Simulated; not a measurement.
# Al, a composed functional: a self-consistent calculation at fixed positions

Program: an electronic-structure code (development build), plane waves with its own PAW datasets. The system is an isolated atom, molecule or cluster in a periodic box.

## Input

Lengths are in Å, energies in eV and positions fractional. Keys for the starting density, mixing and convergence are left out.

```yaml
crystal:
  lattice:
    - [10.570743, 0.0, 0.0]
    - [0.0, 10.148365, 0.0]
    - [0.0, 0.0, 10.59823]
  atoms:
    - { symbol: Al, position: [0.93069, 0.412789, 0.577069] }
kpoints:
  mp_grid: { grid: [1, 1, 1], shift: [0.0, 0.0, 0.0] }
magnetization:
  spin_polarized: false
scf:
  occupations: { method: fermi_dirac }
  lower_state_search: "off"
hamiltonian:
  pseudopotentials: { kind: paw }
  xc: { exchange: rpbe, correlation: pbe }
basis:
  ecutwfc: 420
```

## Result

- Free energy: -537.2205 eV per cell, -537.2205 eV per atom (its zero depends on the PAW datasets)
- Energy extrapolated to zero smearing: -537.0854 eV per cell
- Valence electrons: 3
- k-points at the start of the run: 1
- Spin: not polarised

Electrons near each atom are the smooth valence density's integral over a sphere (radii in Å: Al 1.40). The spheres may overlap, only waves up to 11 Å⁻¹ are summed, and the values aren't ionic charges.

| Atom | Electrons |
|---|---|
| Al 1 | 1.53 |

Long-wave Fourier components of the smooth valence density, as its integral over the cell times exp(-iG·r), in electrons:

| h k l | d, Å | Re | Im |
|---|---|---|---|
| 0 0 1 | 10.598 | -2.26 | 1.19 |
| 1 0 0 | 10.571 | 2.32 | 1.08 |
| 0 1 0 | 10.148 | -2.16 | -1.32 |
| 1 0 1 | 7.484 | -2.19 | 0.11 |
| 1 0 -1 | 7.484 | -1.33 | -1.74 |
| 0 1 1 | 7.330 | 2.16 | 0.14 |
| 0 1 -1 | 7.330 | 1.11 | 1.86 |
| 1 1 0 | 7.321 | -1.20 | -1.80 |
| 1 -1 0 | 7.321 | -2.15 | 0.24 |
| 1 1 1 | 6.023 | 1.63 | 0.89 |
| 1 1 -1 | 6.023 | 0.19 | 1.85 |
| 1 -1 1 | 6.023 | 1.54 | -1.05 |
| 1 -1 -1 | 6.023 | 1.73 | 0.68 |
| 0 0 2 | 5.299 | 0.92 | -1.34 |

This state isn't known to be the ground state.
